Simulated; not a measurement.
# Al2S8P2, PBE: a self-consistent calculation at fixed positions

Program: an electronic-structure code (development build), plane waves with its own PAW datasets. The cell is strained, with displaced atoms. It was generated, and needn't be a real material.

## Input

Lengths are in Å, energies in eV and positions fractional. Keys for the starting density, mixing and convergence are left out.

```yaml
crystal:
  lattice:
    - [5.467012, 0.027568, 0.058674]
    - [0.027863, 5.981749, 0.172467]
    - [0.094652, 0.275278, 9.248153]
  atoms:
    - { symbol: Al, position: [0.475546, 0.011654, 0.498341] }
    - { symbol: S, position: [0.198488, 0.25574, 0.127369] }
    - { symbol: S, position: [0.812129, 0.742343, 0.125885] }
    - { symbol: S, position: [0.184895, 0.717882, 0.877105] }
    - { symbol: S, position: [0.807342, 0.247799, 0.872874] }
    - { symbol: Al, position: [0.006458, 0.989869, 0.997213] }
    - { symbol: S, position: [0.717641, 0.80501, 0.62412] }
    - { symbol: S, position: [0.2572, 0.201262, 0.636741] }
    - { symbol: S, position: [0.726385, 0.189656, 0.358963] }
    - { symbol: S, position: [0.242826, 0.816105, 0.363494] }
    - { symbol: P, position: [0.979245, 0.488995, 0.991241] }
    - { symbol: P, position: [0.987403, 0.012555, 0.498855] }
kpoints:
  mp_grid: { grid: [4, 3, 2], shift: [0.5, 0.0, 0.5] }
magnetization:
  spin_polarized: false
scf:
  occupations: { method: fermi_dirac }
  lower_state_search: "off"
hamiltonian:
  pseudopotentials: { kind: paw }
  xc: pbe
basis:
  ecutwfc: 420
```

## Result

- Free energy: -9807.2547 eV per cell, -817.2712 eV per atom (its zero depends on the PAW datasets)
- Energy extrapolated to zero smearing: -9807.2540 eV per cell
- Valence electrons: 64
- k-points at the start of the run: 12
- Spin: not polarised

Electrons near each atom are the smooth valence density's integral over a sphere (radii in Å: Al 1.40, S 1.32, P 1.39). The spheres may overlap, only waves up to 11 Å⁻¹ are summed, and the values aren't ionic charges.

| Atom | Electrons |
|---|---|
| Al 1 | 3.24 |
| S 2 | 5.34 |
| S 3 | 5.43 |
| S 4 | 5.54 |
| S 5 | 5.47 |
| Al 6 | 2.77 |
| S 7 | 5.40 |
| S 8 | 5.33 |
| S 9 | 5.43 |
| S 10 | 5.33 |
| P 11 | 5.20 |
| P 12 | 4.78 |

Long-wave Fourier components of the smooth valence density, as the integral over the cell of the density times exp(-iG·r), in electrons:

| h k l | d, Å | Re | Im |
|---|---|---|---|
| 0 0 1 | 9.235 | 0.87 | -0.27 |
| 0 1 0 | 5.974 | 9.29 | -0.74 |
| 1 0 0 | 5.466 | 12.1 | 0.25 |
| 0 1 1 | 5.155 | -11.5 | -1.03 |
| 0 1 -1 | 4.887 | -11.6 | 1.07 |
| 1 0 1 | 4.747 | 8.45 | 0.06 |
| 1 0 -1 | 4.662 | 8.08 | 0.26 |
| 0 0 2 | 4.617 | 6.96 | 0.34 |
| 1 1 0 | 4.050 | -1.25 | 0.68 |
| 1 -1 0 | 4.015 | -0.61 | 0.10 |
| 1 1 1 | 3.786 | -2.07 | -0.45 |
| 0 1 2 | 3.761 | 1.39 | 0.48 |
| 1 -1 -1 | 3.715 | -1.46 | -0.24 |
| 1 -1 1 | 3.650 | -4.35 | -0.06 |

This state isn't known to be the ground state.
